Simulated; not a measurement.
# CoO3Bi, a composed functional: a self-consistent calculation at fixed positions

Program: an electronic-structure code (development build), plane waves with its own PAW datasets. The cell is a known structure type with other elements put in, at an estimated volume. It was generated, and needn't be a real material.

## Input

Lengths are in Å, energies in eV and positions fractional. Keys for the starting density, mixing and convergence are left out.

```yaml
crystal:
  lattice:
    - [3.888919, 0.0, 0.0]
    - [0.02715, 3.888821, 0.0]
    - [0.02715, 0.026963, 3.888732]
  atoms:
    - { symbol: Co, position: [0.5, 0.5, 0.5], spin: 3.0 }
    - { symbol: O, position: [0.0, 0.5, 0.5] }
    - { symbol: O, position: [0.5, 0.0, 0.5] }
    - { symbol: O, position: [0.5, 0.5, 0.0] }
    - { symbol: Bi, position: [0.0, 0.0, 0.0] }
kpoints:
  mp_grid: { grid: [5, 5, 5], shift: [0, 0, 0] }
magnetization:
  spin_polarized: true
scf:
  occupations: { method: gaussian, width: 0.111 }
hamiltonian:
  pseudopotentials: { kind: paw }
  xc:
    exchange: pbe
    correlation: pbe
    exx: { coeff: 0.358, omega: 0.248 }
basis:
  ecutwfc: 420
```

## Result

- Free energy: -19224.0070 eV per cell, -3844.8014 eV per atom (its zero depends on the PAW datasets)
- Energy extrapolated to zero smearing: -19224.0070 eV per cell
- Valence electrons: 50
- k-points at the start of the run: 19
- Spin: collinear
- Total spin moment of the cell: about 4.0 μB

Electrons near each atom are the smooth valence density's integral over a sphere (radii in Å: Co 1.39, O 0.95, Bi 1.40). The spheres may overlap, only waves up to 11 Å⁻¹ are summed, and the values aren't ionic charges. The spin moments are the program's own, from other spheres that don't overlap.

| Atom | Electrons | Spin moment, μB |
|---|---|---|
| Co 1 | 17.29 | 3.23 |
| O 2 | 5.73 | 0.22 |
| O 3 | 5.73 | 0.22 |
| O 4 | 5.73 | 0.19 |
| Bi 5 | 12.25 | -0.01 |

Long-wave Fourier components of the smooth valence density, as the integral over the cell of the density times exp(-iG·r), in electrons:

| h k l | d, Å | Re | Im |
|---|---|---|---|
| 0 1 0 | 3.889 | -9.16 | 0.00 |
| 1 0 0 | 3.889 | -9.16 | 0.00 |
| 0 0 1 | 3.889 | -9.10 | 0.00 |
| 0 1 1 | 2.759 | 14.5 | 0.00 |
| 1 0 1 | 2.759 | 14.5 | 0.00 |
| 1 1 0 | 2.759 | 14.6 | 0.00 |
| 1 0 -1 | 2.740 | 14.4 | 0.00 |
| 1 -1 0 | 2.740 | 14.4 | 0.00 |
| 0 1 -1 | 2.740 | 14.4 | 0.00 |
| 1 1 1 | 2.261 | 5.75 | 0.00 |
| 1 1 -1 | 2.240 | 5.62 | 0.00 |
| 1 -1 -1 | 2.240 | 5.70 | 0.00 |
| 1 -1 1 | 2.240 | 5.70 | 0.00 |
| 0 2 0 | 1.944 | 22.2 | 0.00 |

This state isn't known to be the ground state. A hybrid can settle in a wrong state on a partly filled d or f shell, so these values are doubtful.
